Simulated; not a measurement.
# GeCs2F6I, r2SCAN: a self-consistent calculation at fixed positions

Program: an electronic-structure code (development build), plane waves with its own PAW datasets. The cell is a crystal's, with a point defect. It was generated, and needn't be a real material.

## Input

Lengths are in Å, energies in eV and positions fractional. Keys for the starting density, mixing and convergence are left out.

```yaml
crystal:
  lattice:
    - [-0.156308, 5.014418, 4.988322]
    - [4.749327, -0.049297, 4.881311]
    - [4.767916, 4.925996, -0.067886]
  atoms:
    - { symbol: Ge, position: [0.995847, 0.996376, 0.006486] }
    - { symbol: Cs, position: [0.260797, 0.26897, 0.209808] }
    - { symbol: Cs, position: [0.759533, 0.758293, 0.718022] }
    - { symbol: F, position: [0.767471, 0.233198, 0.172275] }
    - { symbol: F, position: [0.203009, 0.849085, 0.191031] }
    - { symbol: F, position: [0.205213, 0.832623, 0.773581] }
    - { symbol: F, position: [0.786406, 0.192976, 0.797825] }
    - { symbol: F, position: [0.198015, 0.242565, 0.803396] }
    - { symbol: F, position: [0.7981, 0.794255, 0.214025] }
    - { symbol: I, position: [0.465684, 0.60849, 0.558519] }
kpoints:
  mp_grid: { grid: [3, 3, 3], shift: [0.5, 0.0, 0.5] }
magnetization:
  spin_polarized: false
scf:
  occupations: { method: fermi_dirac }
  lower_state_search: "off"
hamiltonian:
  pseudopotentials: { kind: paw }
  xc: r2scan
total_charge: -1
basis:
  ecutwfc: 500
```

## Result

- Free energy: -28061.7983 eV per cell, -2806.1798 eV per atom (its zero depends on the PAW datasets)
- Energy extrapolated to zero smearing: -28061.7959 eV per cell
- Valence electrons: 92
- k-points at the start of the run: 14
- Spin: not polarised

Electrons near each atom are the smooth valence density's integral over a sphere (radii in Å: Ge 1.40, Cs 1.40, F 0.96, I 1.40). The spheres may overlap, only waves up to 11 Å⁻¹ are summed, and the values aren't ionic charges.

| Atom | Electrons |
|---|---|
| Ge 1 | 13.16 |
| Cs 2 | 6.69 |
| Cs 3 | 6.70 |
| F 4 | 6.70 |
| F 5 | 6.69 |
| F 6 | 6.74 |
| F 7 | 6.69 |
| F 8 | 6.67 |
| F 9 | 6.70 |
| I 10 | 15.21 |

Long-wave Fourier components of the smooth valence density, as its integral over the cell times exp(-iG·r), in electrons:

| h k l | d, Å | Re | Im |
|---|---|---|---|
| 1 0 0 | 5.831 | 7.84 | -2.37 |
| 0 0 1 | 5.694 | 10.9 | 5.52 |
| 0 1 0 | 5.664 | 12.6 | 7.33 |
| 1 1 1 | 5.587 | 11.9 | 10.5 |
| 1 0 1 | 4.993 | 28.8 | -2.11 |
| 1 1 0 | 4.966 | 26.6 | -5.59 |
| 0 1 1 | 4.833 | 22.5 | -16.8 |
| 2 1 1 | 3.534 | 17.4 | -2.79 |
| 1 0 -1 | 3.527 | 19.2 | 4.91 |
| 1 -1 0 | 3.522 | 18.5 | 6.33 |
| 0 1 -1 | 3.509 | 20.8 | -7.69 |
| 1 1 2 | 3.425 | 13.9 | -12.6 |
| 1 2 1 | 3.404 | 9.81 | -8.76 |
| 2 0 1 | 3.040 | -4.66 | -1.20 |

This state isn't known to be the ground state.
